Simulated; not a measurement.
# Ge8Fe8Cu4, PBE: a self-consistent calculation at fixed positions

Program: an electronic-structure code (development build), plane waves with its own PAW datasets. The cell is a crystal's, with a point defect. It was generated, and needn't be a real material.

## Input

Lengths are in Å, energies in eV and positions fractional. Keys for the starting density, mixing and convergence are left out.

```yaml
crystal:
  lattice:
    - [5.285405, 0.01977, 0.05244]
    - [0.031533, 7.846977, -0.025178]
    - [0.071391, -0.02149, 6.893425]
  atoms:
    - { symbol: Ge, position: [0.247501, 0.248732, 0.79411] }
    - { symbol: Ge, position: [0.257116, 0.756826, 0.813368] }
    - { symbol: Ge, position: [0.743262, 0.254552, 0.200832] }
    - { symbol: Fe, position: [0.768118, 0.755127, 0.198934] }
    - { symbol: Cu, position: [0.010151, 0.003152, 0.993555] }
    - { symbol: Cu, position: [0.983621, 0.507923, 0.999703] }
    - { symbol: Cu, position: [0.495355, 0.994265, 0.996853] }
    - { symbol: Cu, position: [0.494275, 0.499435, 0.002361] }
    - { symbol: Ge, position: [0.247223, 0.249021, 0.161497] }
    - { symbol: Fe, position: [0.254589, 0.743227, 0.153738] }
    - { symbol: Fe, position: [0.745216, 0.254381, 0.846079] }
    - { symbol: Fe, position: [0.750117, 0.739028, 0.848942] }
    - { symbol: Fe, position: [0.989305, 0.254604, 0.506818] }
    - { symbol: Fe, position: [0.008985, 0.74877, 0.508059] }
    - { symbol: Fe, position: [0.500184, 0.251961, 0.504086] }
    - { symbol: Fe, position: [0.506734, 0.752897, 0.500695] }
    - { symbol: Ge, position: [0.241029, 0.997213, 0.373893] }
    - { symbol: Ge, position: [0.242393, 0.500977, 0.38322] }
    - { symbol: Ge, position: [0.74699, 0.997374, 0.628427] }
    - { symbol: Ge, position: [0.741663, 0.493089, 0.63671] }
kpoints:
  mp_grid: { grid: [4, 3, 3], shift: [0.0, 0.5, 0.5] }
magnetization:
  spin_polarized: false
scf:
  occupations: { method: fermi_dirac }
  lower_state_search: "off"
hamiltonian:
  pseudopotentials: { kind: paw }
  xc: pbe
basis:
  ecutwfc: 420
```

## Result

- Free energy: -96700.1413 eV per cell, -4835.0071 eV per atom (its zero depends on the PAW datasets)
- Energy extrapolated to zero smearing: -96699.7025 eV per cell
- Valence electrons: 316
- k-points at the start of the run: 19
- Spin: not polarised

Electrons near each atom are the smooth valence density's integral over a sphere (radii in Å: Ge 1.40, Fe 1.40, Cu 1.40). The spheres may overlap, only waves up to 11 Å⁻¹ are summed, and the values aren't ionic charges.

| Atom | Electrons |
|---|---|
| Ge 1 | 13.06 |
| Ge 2 | 13.12 |
| Ge 3 | 13.08 |
| Fe 4 | 15.52 |
| Cu 5 | 18.65 |
| Cu 6 | 18.68 |
| Cu 7 | 18.64 |
| Cu 8 | 18.68 |
| Ge 9 | 13.31 |
| Fe 10 | 15.89 |
| Fe 11 | 15.97 |
| Fe 12 | 15.89 |
| Fe 13 | 16.01 |
| Fe 14 | 15.90 |
| Fe 15 | 16.02 |
| Fe 16 | 15.88 |
| Ge 17 | 13.07 |
| Ge 18 | 13.12 |
| Ge 19 | 13.06 |
| Ge 20 | 13.17 |

Long-wave Fourier components of the smooth valence density, as its integral over the cell times exp(-iG·r), in electrons:

| h k l | d, Å | Re | Im |
|---|---|---|---|
| 0 1 0 | 7.847 | -1.71 | 5.20 |
| 0 0 1 | 6.892 | 25.7 | 3.00 |
| 1 0 0 | 5.285 | 0.38 | 4.48 |
| 0 1 -1 | 5.195 | -5.04 | 5.06 |
| 0 1 1 | 5.162 | 4.27 | 5.23 |
| 1 1 0 | 4.399 | 1.81 | -2.74 |
| 1 -1 0 | 4.367 | -1.70 | -5.09 |
| 1 0 1 | 4.235 | -30.7 | 0.51 |
| 1 0 -1 | 4.153 | 29.4 | 3.31 |
| 0 2 0 | 3.923 | -39.7 | 1.87 |
| 1 1 1 | 3.731 | 4.06 | -3.42 |
| 1 -1 1 | 3.724 | 0.65 | -4.26 |
| 1 1 -1 | 3.686 | -2.46 | -4.18 |
| 1 -1 -1 | 3.655 | -0.76 | -4.08 |

This state isn't known to be the ground state.
